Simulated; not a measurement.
# SnYbCl2, r2SCAN with spin-orbit coupling: a self-consistent calculation at fixed positions

Program: an electronic-structure code (development build), plane waves with its own PAW datasets. The cell is a known structure type with other elements put in, then strained and with its atoms displaced. It was generated, and needn't be a real material.

## Input

Lengths are in Å, energies in eV and positions fractional. Keys for the starting density, mixing and convergence are left out.

```yaml
crystal:
  lattice:
    - [-0.016599, 3.520173, 3.645508]
    - [3.387427, 0.089525, 3.539384]
    - [3.525609, 3.55223, -0.048656]
  atoms:
    - { symbol: Sn, position: [0.997509, 0.115578, 0.857631] }
    - { symbol: Yb, position: [0.529653, 0.52608, 0.450286], spin: 1, spin_axis: [0.70441, 0.70973, -0.00972] }
    - { symbol: Cl, position: [0.214675, 0.233976, 0.276218] }
    - { symbol: Cl, position: [0.797689, 0.759321, 0.698449] }
kpoints:
  mp_grid: { grid: [5, 5, 4], shift: [0.0, 0.5, 0.5] }
magnetization:
  noncollinear: true
  spin_orbit: true
scf:
  occupations: { method: fermi_dirac }
hamiltonian:
  pseudopotentials: { kind: paw_fr }
  xc: r2scan
basis:
  ecutwfc: 500
```

## Result

- Free energy: -21979.9229 eV per cell, -5494.9807 eV per atom (its zero depends on the PAW datasets)
- Energy extrapolated to zero smearing: -21979.8747 eV per cell
- Valence electrons: 52
- k-points at the start of the run: 100
- Spin: spinor wavefunctions, with every site's spin moment under 0.01 μB

Electrons near each atom are the smooth valence density's integral over a sphere (radii in Å: Sn 1.40, Yb 1.40, Cl 1.28). The spheres may overlap, only waves up to 11 Å⁻¹ are summed, and the values aren't ionic charges.

| Atom | Electrons |
|---|---|
| Sn 1 | 12.37 |
| Yb 2 | 22.02 |
| Cl 3 | 6.35 |
| Cl 4 | 6.31 |

Long-wave Fourier components of the smooth valence density, as its integral over the cell times exp(-iG·r), in electrons:

| h k l | d, Å | Re | Im |
|---|---|---|---|
| 0 0 1 | 4.152 | -14.1 | 2.01 |
| 1 0 0 | 4.097 | -6.13 | 3.61 |
| 1 1 1 | 4.077 | -9.94 | 2.55 |
| 0 1 0 | 3.938 | -10.3 | -3.57 |
| 1 1 0 | 3.614 | 16.1 | -12.2 |
| 1 0 1 | 3.490 | 14.9 | 9.04 |
| 0 1 1 | 3.461 | 18.5 | 3.32 |
| 1 0 -1 | 2.557 | 22.2 | -13.0 |
| 2 1 1 | 2.532 | 25.9 | -1.85 |
| 1 1 2 | 2.502 | 22.5 | 10.7 |
| 0 1 -1 | 2.489 | 17.5 | -13.8 |
| 1 2 1 | 2.446 | 24.8 | -5.96 |
| 1 -1 0 | 2.415 | 23.6 | 3.75 |
| 2 1 0 | 2.194 | -8.96 | 3.21 |

This state isn't known to be the ground state.
